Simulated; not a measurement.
# Bi2YIH4, a composed functional: a self-consistent calculation at fixed positions

Program: an electronic-structure code (development build), plane waves with its own PAW datasets. The cell is a known structure type with other elements put in, at an estimated volume. It was generated, and needn't be a real material.

## Input

Lengths are in Å, energies in eV and positions fractional. Keys for the starting density, mixing and convergence are left out.

```yaml
crystal:
  lattice:
    - [3.913767, 0.0, 0.0]
    - [0.0, 3.913767, 0.0]
    - [0.0, 0.0, 9.591375]
  atoms:
    - { symbol: Bi, position: [0.5, 0.5, 0.7414] }
    - { symbol: Bi, position: [0.5, 0.5, 0.2586] }
    - { symbol: "Y", position: [0.0, 0.0, 0.0] }
    - { symbol: I, position: [0.0, 0.0, 0.5] }
    - { symbol: H, position: [0.5, 0.0, 0.858] }
    - { symbol: H, position: [0.0, 0.5, 0.858] }
    - { symbol: H, position: [0.5, 0.0, 0.142] }
    - { symbol: H, position: [0.0, 0.5, 0.142] }
kpoints:
  mp_grid: { grid: [3, 3, 1], shift: [0, 0, 0] }
magnetization:
  spin_polarized: false
scf:
  occupations: { method: cold, width: 0.2921 }
hamiltonian:
  pseudopotentials: { kind: paw }
  xc:
    exchange: hjs_pbesol
    correlation: pbesol
    exx: { coeff: 0.17, omega: 0.2 }
basis:
  ecutwfc: 420
```

## Result

The hybrid ran on the mesh above. Its free energy and density were then corrected to a 5×5×2 mesh, by adding the change that a PBEsol run showed between the two meshes.

- Free energy: -35862.6874 eV per cell, -4482.8359 eV per atom (its zero depends on the PAW datasets)
- Valence electrons: 62
- k-points at the start of the run: 3
- Spin: not polarised

Electrons near each atom are the smooth valence density's integral over a sphere (radii in Å: Bi 1.40, Y 1.40, I 1.40, H 0.66). The spheres may overlap, only waves up to 11 Å⁻¹ are summed, and the values aren't ionic charges.

| Atom | Electrons |
|---|---|
| Bi 1 | 12.70 |
| Bi 2 | 12.70 |
| Y 3 | 8.78 |
| I 4 | 15.07 |
| H 5 | 0.61 |
| H 6 | 0.61 |
| H 7 | 0.61 |
| H 8 | 0.61 |

Long-wave Fourier components of the smooth valence density, as its integral over the cell times exp(-iG·r), in electrons:

| h k l | d, Å | Re | Im |
|---|---|---|---|
| 0 0 1 | 9.591 | -5.14 | 0.00 |
| 0 0 2 | 4.796 | -1.62 | 0.00 |
| 0 1 0 | 3.914 | -0.99 | 0.00 |
| 1 0 0 | 3.914 | -0.99 | 0.00 |
| 0 1 1 | 3.624 | -4.50 | 0.00 |
| 0 1 -1 | 3.624 | -4.50 | 0.00 |
| 1 0 1 | 3.624 | -4.50 | 0.00 |
| 1 0 -1 | 3.624 | -4.50 | 0.00 |
| 0 0 3 | 3.197 | -4.92 | 0.00 |
| 0 1 2 | 3.032 | 31.2 | 0.00 |
| 0 1 -2 | 3.032 | 31.2 | 0.00 |
| 1 0 2 | 3.032 | 31.2 | 0.00 |
| 1 0 -2 | 3.032 | 31.2 | 0.00 |
| 1 1 0 | 2.768 | 25.9 | 0.00 |

This state isn't known to be the ground state.
